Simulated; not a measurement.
# S4Cu2O10, r2SCAN: a self-consistent calculation at fixed positions

Program: an electronic-structure code (development build), plane waves with its own PAW datasets. The cell is a known structure type with other elements put in, then strained and with its atoms displaced. It was generated, and needn't be a real material.

## Input

Lengths are in Å, energies in eV and positions fractional. Keys for the starting density, mixing and convergence are left out.

```yaml
crystal:
  lattice:
    - [-0.006112, 4.773281, -0.004802]
    - [6.075337, -2.394413, 0.003031]
    - [2.928456, 0.00356, -7.275051]
  atoms:
    - { symbol: S, position: [0.200825, 0.279787, 0.166496] }
    - { symbol: S, position: [0.925482, 0.721568, 0.323374] }
    - { symbol: S, position: [0.805671, 0.71437, 0.82487] }
    - { symbol: S, position: [0.07425, 0.286601, 0.68064] }
    - { symbol: Cu, position: [0.513291, 0.010471, 0.491878] }
    - { symbol: Cu, position: [0.505514, 0.012003, 0.988044] }
    - { symbol: O, position: [0.893579, 0.003302, 0.256279] }
    - { symbol: O, position: [0.126517, 0.00239, 0.74205] }
    - { symbol: O, position: [0.390362, 0.244235, 0.346519] }
    - { symbol: O, position: [0.139466, 0.739925, 0.169463] }
    - { symbol: O, position: [0.604764, 0.740535, 0.670386] }
    - { symbol: O, position: [0.854856, 0.257599, 0.834803] }
    - { symbol: O, position: [0.388108, 0.249744, 0.019521] }
    - { symbol: O, position: [0.125213, 0.73883, 0.486943] }
    - { symbol: O, position: [0.596667, 0.738937, 0.983175] }
    - { symbol: O, position: [0.853355, 0.254304, 0.510064] }
kpoints:
  mp_grid: { grid: [4, 3, 3], shift: [0.0, 0.0, 0.0] }
magnetization:
  spin_polarized: false
scf:
  occupations: { method: gaussian, width: 0.0105 }
  lower_state_search: "off"
hamiltonian:
  pseudopotentials: { kind: paw }
  xc: r2scan
basis:
  ecutwfc: 500
```

## Result

- Free energy: -22558.2151 eV per cell, -1409.8884 eV per atom (its zero depends on the PAW datasets)
- Energy extrapolated to zero smearing: -22558.2151 eV per cell
- Valence electrons: 122
- k-points at the start of the run: 19
- Spin: not polarised

Electrons near each atom are the smooth valence density's integral over a sphere (radii in Å: S 1.32, Cu 1.40, O 0.95). The spheres may overlap, only waves up to 11 Å⁻¹ are summed, and the values aren't ionic charges.

| Atom | Electrons |
|---|---|
| S 1 | 6.63 |
| S 2 | 6.93 |
| S 3 | 6.56 |
| S 4 | 6.53 |
| Cu 5 | 18.96 |
| Cu 6 | 18.87 |
| O 7 | 5.73 |
| O 8 | 5.64 |
| O 9 | 5.74 |
| O 10 | 5.86 |
| O 11 | 5.83 |
| O 12 | 5.90 |
| O 13 | 5.85 |
| O 14 | 5.77 |
| O 15 | 5.71 |
| O 16 | 5.70 |

Long-wave Fourier components of the smooth valence density, as its integral over the cell times exp(-iG·r), in electrons:

| h k l | d, Å | Re | Im |
|---|---|---|---|
| 0 0 1 | 7.275 | -0.53 | 0.61 |
| 0 1 0 | 5.633 | 40.0 | -2.61 |
| 0 1 1 | 5.574 | -0.78 | -0.35 |
| 1 -1 0 | 4.400 | -20.2 | -1.53 |
| 1 0 0 | 4.390 | -19.1 | 1.47 |
| 1 -1 -1 | 4.031 | 17.7 | 0.62 |
| 1 0 1 | 4.031 | -18.9 | -2.44 |
| 0 1 -1 | 3.817 | -0.48 | 0.24 |
| 0 1 2 | 3.762 | 26.5 | 0.85 |
| 0 0 2 | 3.638 | 24.2 | 4.37 |
| 1 -1 1 | 3.546 | -0.51 | -0.37 |
| 1 0 -1 | 3.535 | 0.14 | -0.05 |
| 1 -2 -1 | 3.070 | -15.3 | 0.15 |
| 1 1 1 | 3.063 | 14.4 | -2.30 |

This state isn't known to be the ground state.
